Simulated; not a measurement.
# Gd4Rb2Cu2S8, PBE: a self-consistent calculation at fixed positions

Program: an electronic-structure code (development build), plane waves with its own PAW datasets. The cell is strained, with displaced atoms. It was generated, and needn't be a real material.

## Input

Lengths are in Å, energies in eV and positions fractional. Keys for the starting density, mixing and convergence are left out.

```yaml
crystal:
  lattice:
    - [4.029135, -0.023679, 0.017661]
    - [2.055115, -6.868468, -0.003822]
    - [-0.060951, -0.025499, -13.934729]
  atoms:
    - { symbol: Gd, position: [0.350856, 0.281698, 0.932697] }
    - { symbol: Gd, position: [0.628948, 0.74602, 0.441088] }
    - { symbol: Gd, position: [0.62356, 0.755072, 0.057807] }
    - { symbol: Gd, position: [0.395655, 0.262509, 0.564304] }
    - { symbol: Rb, position: [0.097228, 0.770143, 0.74672] }
    - { symbol: Rb, position: [0.874214, 0.234541, 0.250288] }
    - { symbol: Cu, position: [0.84942, 0.319614, 0.749195] }
    - { symbol: Cu, position: [0.188069, 0.667404, 0.246586] }
    - { symbol: S, position: [0.402975, 0.1505, 0.752001] }
    - { symbol: S, position: [0.573133, 0.863713, 0.248479] }
    - { symbol: S, position: [0.242682, 0.475223, 0.393071] }
    - { symbol: S, position: [0.743786, 0.51369, 0.885518] }
    - { symbol: S, position: [0.718644, 0.53232, 0.600842] }
    - { symbol: S, position: [0.239889, 0.480893, 0.112469] }
    - { symbol: S, position: [0.996829, 0.000621, 0.996491] }
    - { symbol: S, position: [0.997363, 0.997436, 0.492438] }
kpoints:
  mp_grid: { grid: [5, 3, 2], shift: [0.5, 0.0, 0.5] }
magnetization:
  spin_polarized: false
scf:
  occupations: { method: fermi_dirac }
  lower_state_search: "off"
hamiltonian:
  pseudopotentials: { kind: paw }
  xc: pbe
basis:
  ecutwfc: 420
```

## Result

- Free energy: -64327.3001 eV per cell, -4020.4563 eV per atom (its zero depends on the PAW datasets)
- Energy extrapolated to zero smearing: -64325.6304 eV per cell
- Valence electrons: 176
- k-points at the start of the run: 15
- Spin: not polarised

Electrons near each atom are the smooth valence density's integral over a sphere (radii in Å: Gd 1.40, Rb 1.40, Cu 1.40, S 1.32). The spheres may overlap, only waves up to 11 Å⁻¹ are summed, and the values aren't ionic charges.

| Atom | Electrons |
|---|---|
| Gd 1 | 15.87 |
| Gd 2 | 15.83 |
| Gd 3 | 15.79 |
| Gd 4 | 15.82 |
| Rb 5 | 7.49 |
| Rb 6 | 7.49 |
| Cu 7 | 18.68 |
| Cu 8 | 18.58 |
| S 9 | 5.47 |
| S 10 | 5.37 |
| S 11 | 5.36 |
| S 12 | 5.46 |
| S 13 | 5.40 |
| S 14 | 5.38 |
| S 15 | 5.34 |
| S 16 | 5.36 |

Long-wave Fourier components of the smooth valence density, as its integral over the cell times exp(-iG·r), in electrons:

| h k l | d, Å | Re | Im |
|---|---|---|---|
| 0 0 1 | 13.934 | -0.28 | 1.21 |
| 0 0 2 | 6.967 | -1.61 | 0.23 |
| 0 1 0 | 6.856 | -22.8 | -0.52 |
| 0 1 1 | 6.161 | 45.6 | -0.45 |
| 0 1 -1 | 6.143 | -46.9 | 0.82 |
| 0 1 2 | 4.896 | 13.0 | 2.22 |
| 0 1 -2 | 4.878 | 9.75 | 4.08 |
| 0 0 3 | 4.645 | -2.58 | 1.26 |
| 1 1 0 | 3.878 | -8.79 | 1.33 |
| 1 0 0 | 3.853 | -10.5 | -1.35 |
| 0 1 3 | 3.852 | 22.1 | -4.60 |
| 0 1 -3 | 3.839 | -19.1 | 4.90 |
| 1 1 -1 | 3.743 | -13.1 | 1.03 |
| 1 1 1 | 3.729 | 9.82 | -2.41 |

This state isn't known to be the ground state.
